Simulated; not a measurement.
# S8Mg2Sc4, PBE: a self-consistent calculation at fixed positions

Program: an electronic-structure code (development build), plane waves with its own PAW datasets. The cell is disordered. It was generated, and needn't be a real material.

## Input

Lengths are in Å, energies in eV and positions fractional. Keys for the starting density, mixing and convergence are left out.

```yaml
crystal:
  lattice:
    - [5.453699, 0.626949, 0.013775]
    - [-0.684355, 6.949134, 0.292727]
    - [0.026277, 0.345094, 8.421719]
  atoms:
    - { symbol: S, position: [0.37622, 0.863942, 0.526772] }
    - { symbol: S, position: [0.770371, 0.010476, 0.419499] }
    - { symbol: S, position: [0.040022, 0.851618, 0.030336] }
    - { symbol: S, position: [0.420663, 0.990275, 0.902286] }
    - { symbol: S, position: [0.091776, 0.244411, 0.903442] }
    - { symbol: S, position: [0.675893, 0.328511, 0.164195] }
    - { symbol: S, position: [0.222556, 0.518524, 0.050397] }
    - { symbol: S, position: [0.148711, 0.472367, 0.660209] }
    - { symbol: Mg, position: [0.856021, 0.985328, 0.738258] }
    - { symbol: Mg, position: [0.076182, 0.609984, 0.349021] }
    - { symbol: Sc, position: [0.613676, 0.393338, 0.50196] }
    - { symbol: Sc, position: [0.574596, 0.76051, 0.194442] }
    - { symbol: Sc, position: [0.723091, 0.556714, 0.858047] }
    - { symbol: Sc, position: [0.205793, 0.144955, 0.241501] }
kpoints:
  mp_grid: { grid: [4, 3, 2], shift: [0.5, 0.5, 0.5] }
magnetization:
  spin_polarized: false
scf:
  occupations: { method: fermi_dirac }
  lower_state_search: "off"
hamiltonian:
  pseudopotentials: { kind: paw }
  xc: pbe
basis:
  ecutwfc: 420
```

## Result

- Free energy: -19612.0042 eV per cell, -1400.8574 eV per atom (its zero depends on the PAW datasets)
- Energy extrapolated to zero smearing: -19611.7957 eV per cell
- Valence electrons: 112
- k-points at the start of the run: 12
- Spin: not polarised

Electrons near each atom are the smooth valence density's integral over a sphere (radii in Å: S 1.32, Mg 1.40, Sc 1.40). The spheres may overlap, only waves up to 11 Å⁻¹ are summed, and the values aren't ionic charges.

| Atom | Electrons |
|---|---|
| S 1 | 5.06 |
| S 2 | 5.21 |
| S 3 | 5.19 |
| S 4 | 5.15 |
| S 5 | 5.21 |
| S 6 | 5.13 |
| S 7 | 5.21 |
| S 8 | 5.12 |
| Mg 9 | 8.74 |
| Mg 10 | 8.82 |
| Sc 11 | 9.26 |
| Sc 12 | 9.31 |
| Sc 13 | 9.24 |
| Sc 14 | 9.23 |

Long-wave Fourier components of the smooth valence density, as its integral over the cell times exp(-iG·r), in electrons:

| h k l | d, Å | Re | Im |
|---|---|---|---|
| 0 0 1 | 8.400 | 3.27 | -8.07 |
| 0 1 0 | 6.964 | -3.63 | 4.06 |
| 0 1 1 | 5.592 | 4.42 | 3.94 |
| 1 0 0 | 5.489 | 2.38 | 4.18 |
| 0 1 -1 | 5.157 | -0.44 | 0.71 |
| 1 0 1 | 4.614 | -7.51 | 1.34 |
| 1 0 -1 | 4.576 | 13.4 | -7.55 |
| 1 1 0 | 4.344 | -1.49 | -3.73 |
| 1 -1 0 | 4.279 | 4.57 | 0.22 |
| 0 0 2 | 4.200 | -6.21 | 6.63 |
| 1 1 1 | 3.954 | -10.0 | -6.41 |
| 1 -1 -1 | 3.881 | 11.1 | -3.10 |
| 1 1 -1 | 3.770 | -4.94 | -15.3 |
| 1 -1 1 | 3.747 | 6.53 | 4.29 |

This state isn't known to be the ground state.
